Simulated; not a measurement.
# Ce2TlO2, BLYP: a self-consistent calculation at fixed positions

Program: an electronic-structure code (development build), plane waves with its own PAW datasets. The cell is a known structure type with other elements put in, at an estimated volume. It was generated, and needn't be a real material.

## Input

Lengths are in Å, energies in eV and positions fractional. Keys for the starting density, mixing and convergence are left out.

```yaml
crystal:
  lattice:
    - [0.0, 4.013821, 0.0]
    - [4.013821, 0.0, 0.0]
    - [2.006911, 2.006911, -6.833645]
  atoms:
    - { symbol: Ce, position: [0.344, 0.344, 0.312] }
    - { symbol: Ce, position: [0.656, 0.656, 0.688] }
    - { symbol: Tl, position: [0.0, 0.0, 0.0] }
    - { symbol: O, position: [0.25, 0.75, 0.5] }
    - { symbol: O, position: [0.75, 0.25, 0.5] }
kpoints:
  mp_grid: { grid: [5, 5, 3], shift: [0.0, 0.0, 0.5] }
magnetization:
  spin_polarized: false
scf:
  occupations: { method: fermi_dirac, width: 0.0314 }
  lower_state_search: "off"
hamiltonian:
  pseudopotentials: { kind: paw }
  xc: blyp
basis:
  ecutwfc: 420
```

## Result

- Free energy: -25807.4287 eV per cell, -5161.4857 eV per atom (its zero depends on the PAW datasets)
- Energy extrapolated to zero smearing: -25807.4180 eV per cell
- Valence electrons: 49
- k-points at the start of the run: 24
- Spin: not polarised

Electrons near each atom are the smooth valence density's integral over a sphere (radii in Å: Ce 1.40, Tl 1.40, O 0.95). The spheres may overlap, only waves up to 11 Å⁻¹ are summed, and the values aren't ionic charges.

| Atom | Electrons |
|---|---|
| Ce 1 | 9.33 |
| Ce 2 | 9.33 |
| Tl 3 | 11.38 |
| O 4 | 5.69 |
| O 5 | 5.69 |

Long-wave Fourier components of the smooth valence density, as its integral over the cell times exp(-iG·r), in electrons:

| h k l | d, Å | Re | Im |
|---|---|---|---|
| 0 0 1 | 6.834 | -7.42 | 0.00 |
| 0 1 0 | 3.851 | 1.57 | 0.00 |
| 0 1 1 | 3.851 | 1.57 | 0.00 |
| 1 0 0 | 3.851 | 1.57 | 0.00 |
| 1 0 1 | 3.851 | 1.57 | 0.00 |
| 0 0 2 | 3.417 | 9.70 | 0.00 |
| 0 1 2 | 3.012 | 16.0 | 0.00 |
| 0 1 -1 | 3.012 | 16.0 | 0.00 |
| 1 0 2 | 3.012 | 16.0 | 0.00 |
| 1 0 -1 | 3.012 | 16.0 | 0.00 |
| 1 -1 0 | 2.838 | 6.01 | 0.00 |
| 1 1 1 | 2.838 | 6.01 | 0.00 |
| 1 1 2 | 2.621 | 11.3 | 0.00 |
| 1 -1 1 | 2.621 | 11.3 | 0.00 |

This state isn't known to be the ground state.
